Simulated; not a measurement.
# Ag2AsKO4, r2SCAN: a self-consistent calculation at fixed positions

Program: an electronic-structure code (development build), plane waves with its own PAW datasets. The cell is a slab in vacuum. It was generated, and needn't be a real material.

## Input

Lengths are in Å, energies in eV and positions fractional. Keys for the starting density, mixing and convergence are left out.

```yaml
crystal:
  lattice:
    - [5.645619, 0.0, 0.0]
    - [-2.362599, -5.109568, 0.0]
    - [0.0, 0.0, 20.68372355]
  atoms:
    - { symbol: Ag, position: [0.534753, 0.485927, 0.53680058] }
    - { symbol: Ag, position: [0.807883, 0.169675, 0.41660214] }
    - { symbol: As, position: [0.180779, 0.849047, 0.47634353] }
    - { symbol: K, position: [0.863737, 0.121159, 0.58904885] }
    - { symbol: O, position: [0.136463, 0.515871, 0.4814184] }
    - { symbol: O, position: [0.308239, 0.007321, 0.54743181] }
    - { symbol: O, position: [0.353011, 0.028945, 0.41095115] }
    - { symbol: O, position: [0.854925, 0.82032, 0.47379592] }
kpoints:
  mp_grid: { grid: [4, 4, 1], shift: [0.0, 0.0, 0.0] }
magnetization:
  spin_polarized: false
scf:
  occupations: { method: fermi_dirac }
  lower_state_search: "off"
hamiltonian:
  pseudopotentials: { kind: paw }
  xc: r2scan
efield:
  axis: 3
  dipole_correction: true
  amplitude: -0.018
basis:
  ecutwfc: 500
```

## Result

- Free energy: -23884.9783 eV per cell, -2985.6223 eV per atom (its zero depends on the PAW datasets)
- Energy extrapolated to zero smearing: -23884.9725 eV per cell
- Valence electrons: 86
- k-points at the start of the run: 10
- Spin: not polarised

Electrons near each atom are the smooth valence density's integral over a sphere (radii in Å: Ag 1.40, As 1.40, K 1.40, O 0.95). The spheres may overlap, only waves up to 11 Å⁻¹ are summed, and the values aren't ionic charges.

| Atom | Electrons |
|---|---|
| Ag 1 | 17.79 |
| Ag 2 | 17.78 |
| As 3 | 16.02 |
| K 4 | 7.80 |
| O 5 | 5.63 |
| O 6 | 5.71 |
| O 7 | 5.66 |
| O 8 | 5.66 |

Long-wave Fourier components of the smooth valence density, as its integral over the cell times exp(-iG·r), in electrons:

| h k l | d, Å | Re | Im |
|---|---|---|---|
| 0 0 1 | 20.684 | -79.4 | -5.86 |
| 0 0 2 | 10.342 | 61.8 | 9.70 |
| 0 0 3 | 6.895 | -38.4 | -10.2 |
| 0 0 4 | 5.171 | 15.6 | 7.45 |
| 1 0 0 | 5.124 | 1.33 | 3.03 |
| 0 1 0 | 5.110 | 11.9 | -5.94 |
| 1 0 1 | 4.974 | 0.92 | -5.74 |
| 1 0 -1 | 4.974 | -2.49 | 3.47 |
| 0 1 1 | 4.960 | -11.5 | -3.69 |
| 0 1 -1 | 4.960 | -6.98 | 10.2 |
| 1 -1 0 | 4.750 | -4.22 | -4.15 |
| 1 -1 1 | 4.629 | 3.92 | 15.1 |
| 1 -1 -1 | 4.629 | 1.50 | -4.05 |
| 1 0 2 | 4.592 | -3.45 | 5.42 |

This state isn't known to be the ground state.
